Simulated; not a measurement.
# Sn4Cu4La2, PBE: a self-consistent calculation at fixed positions

Program: an electronic-structure code (development build), plane waves with its own PAW datasets. The cell is a slab in vacuum. It was generated, and needn't be a real material.

## Input

Lengths are in Å, energies in eV and positions fractional. Keys for the starting density, mixing and convergence are left out.

```yaml
crystal:
  lattice:
    - [4.614099, 0.0, 0.0]
    - [0.063414, 4.635694, 0.0]
    - [0.0, 0.0, 21.844548]
  atoms:
    - { symbol: Sn, position: [0.012869, 0.510815, 0.084116] }
    - { symbol: Sn, position: [0.438233, 0.02834, 0.20891] }
    - { symbol: Cu, position: [0.919949, 0.51582, 0.431789] }
    - { symbol: Cu, position: [0.426307, 0.954214, 0.322109] }
    - { symbol: La, position: [0.969823, 0.553388, 0.254986] }
    - { symbol: La, position: [0.549854, 0.956776, 0.040121] }
    - { symbol: Sn, position: [0.864244, 0.006557, 0.362749] }
    - { symbol: Sn, position: [0.44661, 0.553086, 0.38146] }
    - { symbol: Cu, position: [0.969246, 0.988654, 0.136856] }
    - { symbol: Cu, position: [0.449731, 0.573206, 0.141948] }
kpoints:
  mp_grid: { grid: [4, 4, 1], shift: [0.0, 0.5, 0.0] }
magnetization:
  spin_polarized: false
scf:
  occupations: { method: fermi_dirac }
  lower_state_search: "off"
hamiltonian:
  pseudopotentials: { kind: paw }
  xc: pbe
basis:
  ecutwfc: 420
```

## Result

- Free energy: -63097.3744 eV per cell, -6309.7374 eV per atom (its zero depends on the PAW datasets)
- Energy extrapolated to zero smearing: -63097.3031 eV per cell
- Valence electrons: 154
- k-points at the start of the run: 8
- Spin: not polarised

Electrons near each atom are the smooth valence density's integral over a sphere (radii in Å: Sn 1.40, Cu 1.40, La 1.40). The spheres may overlap, only waves up to 11 Å⁻¹ are summed, and the values aren't ionic charges.

| Atom | Electrons |
|---|---|
| Sn 1 | 12.45 |
| Sn 2 | 12.41 |
| Cu 3 | 18.40 |
| Cu 4 | 19.09 |
| La 5 | 8.19 |
| La 6 | 8.19 |
| Sn 7 | 12.47 |
| Sn 8 | 12.47 |
| Cu 9 | 18.58 |
| Cu 10 | 18.62 |

Long-wave Fourier components of the smooth valence density, as its integral over the cell times exp(-iG·r), in electrons:

| h k l | d, Å | Re | Im |
|---|---|---|---|
| 0 0 1 | 21.845 | 5.07 | -108 |
| 0 0 2 | 10.922 | -13.2 | -3.99 |
| 0 0 3 | 7.282 | -2.14 | -48.7 |
| 0 0 4 | 5.461 | -49.8 | 3.24 |
| 0 1 0 | 4.636 | 1.55 | 21.2 |
| 1 0 0 | 4.614 | -1.82 | 1.51 |
| 0 1 1 | 4.535 | 24.6 | -8.55 |
| 0 1 -1 | 4.535 | -5.23 | 11.3 |
| 1 0 1 | 4.514 | -6.42 | 0.41 |
| 1 0 -1 | 4.514 | 1.24 | -15.8 |
| 0 0 5 | 4.369 | 0.07 | 22.5 |
| 0 1 2 | 4.267 | -24.2 | -2.57 |
| 0 1 -2 | 4.267 | -25.9 | -1.19 |
| 1 0 2 | 4.250 | 11.6 | 7.03 |

This state isn't known to be the ground state.
